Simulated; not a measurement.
# TmRh2Ge2, BLYP: a self-consistent calculation at fixed positions

Program: an electronic-structure code (development build), plane waves with its own PAW datasets. The cell matches entry 1538023 of the Crystallography Open Database, at 1.022 times its volume per atom.

## Input

Lengths are in Å, energies in eV and positions fractional. Keys for the starting density, mixing and convergence are left out.

```yaml
crystal:
  lattice:
    - [-2.04622256, 2.04622256, 5.10120314]
    - [2.04622256, -2.04622256, 5.10120314]
    - [2.04622256, 2.04622256, -5.10120314]
  atoms:
    - { symbol: Tm, position: [0.0, 0.0, 0.0] }
    - { symbol: Rh, position: [0.75, 0.25, 0.5] }
    - { symbol: Rh, position: [0.25, 0.75, 0.5] }
    - { symbol: Ge, position: [0.375, 0.375, 0.0] }
    - { symbol: Ge, position: [0.625, 0.625, 0.0] }
kpoints:
  mp_grid: { grid: [5, 5, 6], shift: [0.0, 0.0, 0.0] }
magnetization:
  spin_polarized: false
scf:
  occupations: { method: fermi_dirac }
  lower_state_search: "off"
hamiltonian:
  pseudopotentials: { kind: paw }
  xc: blyp
basis:
  ecutwfc: 420
```

## Result

- Free energy: -34382.4539 eV per cell, -6876.4908 eV per atom (its zero depends on the PAW datasets)
- Energy extrapolated to zero smearing: -34382.2586 eV per cell
- Valence electrons: 85
- k-points at the start of the run: 48
- Spin: not polarised

Electrons near each atom are the smooth valence density's integral over a sphere (radii in Å: Tm 1.40, Rh 1.40, Ge 1.40). The spheres may overlap, only waves up to 11 Å⁻¹ are summed, and the values aren't ionic charges.

| Atom | Electrons |
|---|---|
| Tm 1 | 20.97 |
| Rh 2 | 16.58 |
| Rh 3 | 16.58 |
| Ge 4 | 13.57 |
| Ge 5 | 13.57 |

Long-wave Fourier components of the smooth valence density, as its integral over the cell times exp(-iG·r), in electrons:

| h k l | d, Å | Re | Im |
|---|---|---|---|
| 1 1 -1 | 5.101 | -9.09 | 0.00 |
| 1 0 -1 | 3.798 | 2.33 | 0.00 |
| 0 1 0 | 3.798 | 2.33 | 0.00 |
| 0 1 -1 | 3.798 | 2.33 | 0.00 |
| 1 0 0 | 3.798 | 2.33 | 0.00 |
| 0 0 1 | 2.894 | 13.6 | 0.00 |
| 1 -1 0 | 2.894 | 13.6 | 0.00 |
| 1 2 -2 | 2.616 | 27.1 | 0.00 |
| 1 2 -1 | 2.616 | 27.1 | 0.00 |
| 2 1 -2 | 2.616 | 27.1 | 0.00 |
| 2 1 -1 | 2.616 | 27.1 | 0.00 |
| 2 2 -2 | 2.551 | 14.9 | 0.00 |
| 1 1 -2 | 2.517 | 32.3 | 0.00 |
| 2 0 -1 | 2.517 | 32.3 | 0.00 |

This state isn't known to be the ground state.
